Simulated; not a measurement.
# La2O6Mn2, a composed functional: a self-consistent calculation at fixed positions

Program: an electronic-structure code (development build), plane waves with its own PAW datasets. The cell is disordered. It was generated, and needn't be a real material.

## Input

Lengths are in Å, energies in eV and positions fractional. Keys for the starting density, mixing and convergence are left out.

```yaml
crystal:
  lattice:
    - [5.094566, -0.370572, 0.379964]
    - [-0.090881, 4.387258, 0.097455]
    - [-0.913245, 0.961009, 5.337968]
  atoms:
    - { symbol: La, position: [0.210777, 0.851957, 0.620211] }
    - { symbol: La, position: [0.105241, 0.447915, 0.183874] }
    - { symbol: O, position: [0.61817, 0.968614, 0.847281] }
    - { symbol: O, position: [0.420661, 0.059019, 0.022864] }
    - { symbol: O, position: [0.108381, 0.992755, 0.003262] }
    - { symbol: O, position: [0.491202, 0.517586, 0.474088] }
    - { symbol: O, position: [0.641428, 0.238766, 0.416391] }
    - { symbol: O, position: [0.741154, 0.071553, 0.097491] }
    - { symbol: Mn, position: [0.585095, 0.500001, 0.950879] }
    - { symbol: Mn, position: [0.889023, 0.295234, 0.718158] }
kpoints:
  mp_grid: { grid: [4, 4, 4], shift: [0.5, 0.0, 0.5] }
magnetization:
  spin_polarized: false
scf:
  occupations: { method: fermi_dirac }
  lower_state_search: "off"
hamiltonian:
  pseudopotentials: { kind: paw }
  xc: { exchange: r2scan, correlation: pbe }
basis:
  ecutwfc: 500
```

## Result

- Free energy: -23728.7197 eV per cell, -2372.8720 eV per atom (its zero depends on the PAW datasets)
- Energy extrapolated to zero smearing: -23728.5933 eV per cell
- Valence electrons: 88
- k-points at the start of the run: 32
- Spin: not polarised

Electrons near each atom are the smooth valence density's integral over a sphere (radii in Å: La 1.40, O 0.95, Mn 1.40). The spheres may overlap, only waves up to 11 Å⁻¹ are summed, and the values aren't ionic charges.

| Atom | Electrons |
|---|---|
| La 1 | 8.47 |
| La 2 | 8.50 |
| O 3 | 5.79 |
| O 4 | 5.75 |
| O 5 | 5.77 |
| O 6 | 5.62 |
| O 7 | 5.57 |
| O 8 | 5.71 |
| Mn 9 | 14.81 |
| Mn 10 | 14.96 |

Long-wave Fourier components of the smooth valence density, as its integral over the cell times exp(-iG·r), in electrons:

| h k l | d, Å | Re | Im |
|---|---|---|---|
| 0 0 1 | 5.368 | 15.7 | 12.1 |
| 1 0 0 | 5.080 | -6.99 | 10.1 |
| 0 1 0 | 4.290 | -3.44 | -16.2 |
| 1 0 -1 | 3.867 | 1.31 | 1.42 |
| 0 1 1 | 3.717 | 6.85 | 0.73 |
| 1 0 1 | 3.535 | -12.2 | 6.87 |
| 1 -1 0 | 3.400 | -9.15 | 0.44 |
| 1 -1 -1 | 3.195 | 8.60 | 2.80 |
| 1 1 0 | 3.167 | 18.2 | -9.56 |
| 0 1 -1 | 3.076 | 3.14 | -0.16 |
| 1 1 1 | 2.836 | 9.99 | 3.95 |
| 0 0 2 | 2.684 | 10.6 | -0.40 |
| 1 -1 1 | 2.631 | 4.96 | -7.35 |
| 1 1 -1 | 2.631 | -17.1 | -8.11 |

This state isn't known to be the ground state.
